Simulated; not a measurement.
# Ga2Ti2Fe4, PBE: a self-consistent calculation at fixed positions

Program: an electronic-structure code (development build), plane waves with its own PAW datasets. The cell is disordered. It was generated, and needn't be a real material.

## Input

Lengths are in Å, energies in eV and positions fractional. Keys for the starting density, mixing and convergence are left out.

```yaml
crystal:
  lattice:
    - [5.247687, -0.599426, -0.237153]
    - [-0.145223, 4.20629, 0.579459]
    - [-0.467493, -0.287447, 5.040034]
  atoms:
    - { symbol: Ga, position: [0.013825, 0.136892, 0.307895] }
    - { symbol: Ga, position: [0.271221, 0.204291, 0.697817] }
    - { symbol: Ti, position: [0.771936, 0.220785, 0.811741] }
    - { symbol: Ti, position: [0.077386, 0.753112, 0.985896] }
    - { symbol: Fe, position: [0.536416, 0.678162, 0.605796] }
    - { symbol: Fe, position: [0.410943, 0.261421, 0.146928] }
    - { symbol: Fe, position: [0.653, 0.781239, 0.165518] }
    - { symbol: Fe, position: [0.082189, 0.632101, 0.487824] }
kpoints:
  mp_grid: { grid: [4, 4, 4], shift: [0.0, 0.0, 0.5] }
magnetization:
  spin_polarized: false
scf:
  occupations: { method: fermi_dirac }
  lower_state_search: "off"
hamiltonian:
  pseudopotentials: { kind: paw }
  xc: pbe
basis:
  ecutwfc: 420
```

## Result

- Free energy: -30484.4408 eV per cell, -3810.5551 eV per atom (its zero depends on the PAW datasets)
- Energy extrapolated to zero smearing: -30484.2388 eV per cell
- Valence electrons: 114
- k-points at the start of the run: 32
- Spin: not polarised

Electrons near each atom are the smooth valence density's integral over a sphere (radii in Å: Ga 1.40, Ti 1.40, Fe 1.40). The spheres may overlap, only waves up to 11 Å⁻¹ are summed, and the values aren't ionic charges.

| Atom | Electrons |
|---|---|
| Ga 1 | 12.83 |
| Ga 2 | 12.76 |
| Ti 3 | 11.05 |
| Ti 4 | 11.16 |
| Fe 5 | 15.72 |
| Fe 6 | 15.76 |
| Fe 7 | 15.86 |
| Fe 8 | 16.06 |

Long-wave Fourier components of the smooth valence density, as the integral over the cell of the density times exp(-iG·r), in electrons:

| h k l | d, Å | Re | Im |
|---|---|---|---|
| 1 0 0 | 5.188 | -1.68 | -6.66 |
| 0 0 1 | 5.017 | -3.59 | -5.65 |
| 0 1 0 | 4.190 | -1.43 | 3.62 |
| 1 0 -1 | 3.842 | -9.41 | 10.7 |
| 1 -1 0 | 3.515 | 16.6 | 2.82 |
| 1 0 1 | 3.410 | -4.03 | 5.17 |
| 0 1 1 | 3.323 | 13.7 | -14.3 |
| 0 1 -1 | 3.119 | 7.58 | -2.28 |
| 1 -1 -1 | 3.080 | 0.58 | 0.26 |
| 1 1 0 | 3.053 | -8.85 | 3.59 |
| 1 -1 1 | 2.713 | 4.37 | -21.8 |
| 1 1 -1 | 2.635 | -5.80 | 2.31 |
| 2 0 0 | 2.594 | 13.2 | -16.8 |
| 1 1 1 | 2.582 | 4.01 | 17.4 |

This state isn't known to be the ground state. Spin polarisation was switched off, and a magnetic state may lie much lower.
